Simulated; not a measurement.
# CrS2Tl, PBEsol with spin-orbit coupling: a self-consistent calculation at fixed positions

Program: an electronic-structure code (development build), plane waves with its own PAW datasets. The cell is a crystal's, with a point defect. It was generated, and needn't be a real material.

## Input

Lengths are in Å, energies in eV and positions fractional. Keys for the starting density, mixing and convergence are left out.

```yaml
crystal:
  lattice:
    - [3.56483, -0.000864, -0.003543]
    - [-1.783163, 3.053956, -0.033254]
    - [-1.789981, 0.934744, 7.439937]
  atoms:
    - { symbol: Cr, position: [0.163328, 0.835651, 0.492139], spin: 3, spin_axis: [1.0, -0.00024, -0.00099] }
    - { symbol: S, position: [0.383981, 0.603913, 0.177248] }
    - { symbol: Tl, position: [0.00585, 0.004343, 0.003048] }
    - { symbol: S, position: [0.595209, 0.36888, 0.835501] }
kpoints:
  mp_grid: { grid: [6, 6, 3], shift: [0.0, 0.0, 0.0] }
magnetization:
  noncollinear: true
  spin_orbit: true
scf:
  occupations: { method: gaussian, width: 0.0159 }
hamiltonian:
  pseudopotentials: { kind: paw_fr }
  xc: pbesol
basis:
  ecutwfc: 420
```

## Result

- Free energy: -16445.8441 eV per cell, -4111.4610 eV per atom (its zero depends on the PAW datasets)
- Energy extrapolated to zero smearing: -16445.8440 eV per cell
- Valence electrons: 39
- k-points at the start of the run: 108
- Spin: spinor wavefunctions
- Total spin moment of the cell: about (4.3, -2.5, 0.2) μB

Electrons near each atom are the smooth valence density's integral over a sphere (radii in Å: Cr 1.40, S 1.32, Tl 1.40). The spheres may overlap, only waves up to 11 Å⁻¹ are summed, and the values aren't ionic charges. The spin moments are the program's own, under a smooth weight round each atom that overlaps its neighbours', so an atom can show some of a neighbour's spin and they needn't add up to the total.

| Atom | Electrons | Spin moment (x, y, z), μB |
|---|---|---|
| Cr 1 | 12.65 | 3.34, -1.89, 0.17 |
| S 2 | 5.55 | 0.02, -0.01, 0.00 |
| Tl 3 | 11.88 | 0.02, -0.01, 0.00 |
| S 4 | 5.57 | 0.02, -0.01, 0.00 |

Long-wave Fourier components of the smooth valence density, as its integral over the cell times exp(-iG·r), in electrons:

| h k l | d, Å | Re | Im |
|---|---|---|---|
| 0 0 1 | 7.448 | 3.64 | -1.06 |
| 0 0 2 | 3.724 | 14.9 | 1.04 |
| 1 -1 -1 | 3.046 | 7.58 | 8.12 |
| 1 0 0 | 3.044 | 7.63 | -8.64 |
| 0 1 0 | 3.034 | 7.84 | 7.59 |
| 1 0 -1 | 2.977 | 3.25 | 8.22 |
| 1 -1 0 | 2.976 | 3.33 | -8.35 |
| 0 1 1 | 2.928 | 3.57 | -8.43 |
| 0 1 -1 | 2.705 | -2.81 | -7.89 |
| 1 -1 -2 | 2.686 | -2.70 | -7.35 |
| 1 0 1 | 2.681 | -2.75 | 6.81 |
| 1 0 -2 | 2.551 | 12.8 | -7.09 |
| 1 -1 1 | 2.547 | 12.8 | 7.26 |
| 0 1 2 | 2.495 | 12.5 | 7.18 |

This state isn't known to be the ground state.
